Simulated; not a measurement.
# LaO3AlH3CaNi, a composed functional: a self-consistent calculation at fixed positions

Program: an electronic-structure code (development build), plane waves with its own PAW datasets. The cell is a stack of two films. It was generated, and needn't be a real material.

## Input

Lengths are in Å, energies in eV and positions fractional. Keys for the starting density, mixing and convergence are left out.

```yaml
crystal:
  lattice:
    - [3.674954, 0.011349, -0.002404]
    - [-0.011349, -3.619542, -0.010053]
    - [-0.005091, 0.021286, 7.82408]
  atoms:
    - { symbol: La, position: [0.178124, 0.31887, 0.137947] }
    - { symbol: O, position: [0.641772, 0.787937, 0.112284] }
    - { symbol: O, position: [0.68687, 0.272497, 0.392276] }
    - { symbol: O, position: [0.223392, 0.755883, 0.411093] }
    - { symbol: Al, position: [0.656855, 0.834174, 0.405428] }
    - { symbol: H, position: [0.355712, 0.015491, 0.875313] }
    - { symbol: H, position: [0.301002, 0.572336, 0.677224] }
    - { symbol: H, position: [0.880716, 0.044716, 0.659381] }
    - { symbol: Ca, position: [0.83197, 0.61076, 0.879307] }
    - { symbol: Ni, position: [0.300144, 0.0295, 0.647561] }
kpoints:
  mp_grid: { grid: [5, 5, 3], shift: [0.5, 0.5, 0.5] }
magnetization:
  spin_polarized: false
scf:
  occupations: { method: methfessel_paxton, width: 0.2714 }
  lower_state_search: "off"
hamiltonian:
  pseudopotentials: { kind: paw }
  xc: { exchange: r2scan, correlation: pbe }
basis:
  ecutwfc: 500
```

## Result

- Free energy: -16229.0974 eV per cell, -1622.9097 eV per atom (its zero depends on the PAW datasets)
- Energy extrapolated to zero smearing: -16229.0970 eV per cell
- Valence electrons: 63
- k-points at the start of the run: 38
- Spin: not polarised

Electrons near each atom are the smooth valence density's integral over a sphere (radii in Å: La 1.40, O 0.95, Al 1.40, H 0.66, Ca 1.40, Ni 1.38). The spheres may overlap, only waves up to 11 Å⁻¹ are summed, and the values aren't ionic charges.

| Atom | Electrons |
|---|---|
| La 1 | 8.30 |
| O 2 | 5.77 |
| O 3 | 5.89 |
| O 4 | 5.87 |
| Al 5 | 4.70 |
| H 6 | 0.68 |
| H 7 | 0.67 |
| H 8 | 0.70 |
| Ca 9 | 8.85 |
| Ni 10 | 17.83 |

Long-wave Fourier components of the smooth valence density, as its integral over the cell times exp(-iG·r), in electrons:

| h k l | d, Å | Re | Im |
|---|---|---|---|
| 0 0 1 | 7.824 | -5.18 | 3.44 |
| 0 0 2 | 3.912 | -1.15 | -8.36 |
| 1 0 0 | 3.675 | -3.95 | -9.76 |
| 0 1 0 | 3.619 | 9.23 | 2.32 |
| 1 0 -1 | 3.328 | -3.21 | 12.0 |
| 1 0 1 | 3.325 | 12.0 | 11.7 |
| 0 1 -1 | 3.292 | -10.5 | -4.98 |
| 0 1 1 | 3.278 | -12.6 | 13.8 |
| 1 0 -2 | 2.680 | 16.0 | -1.72 |
| 1 0 2 | 2.677 | -15.0 | 9.64 |
| 0 1 -2 | 2.664 | 0.69 | 18.1 |
| 0 1 2 | 2.650 | -7.37 | -12.4 |
| 0 0 3 | 2.608 | 7.17 | -4.81 |
| 1 -1 0 | 2.587 | -4.09 | -13.8 |

This state isn't known to be the ground state.
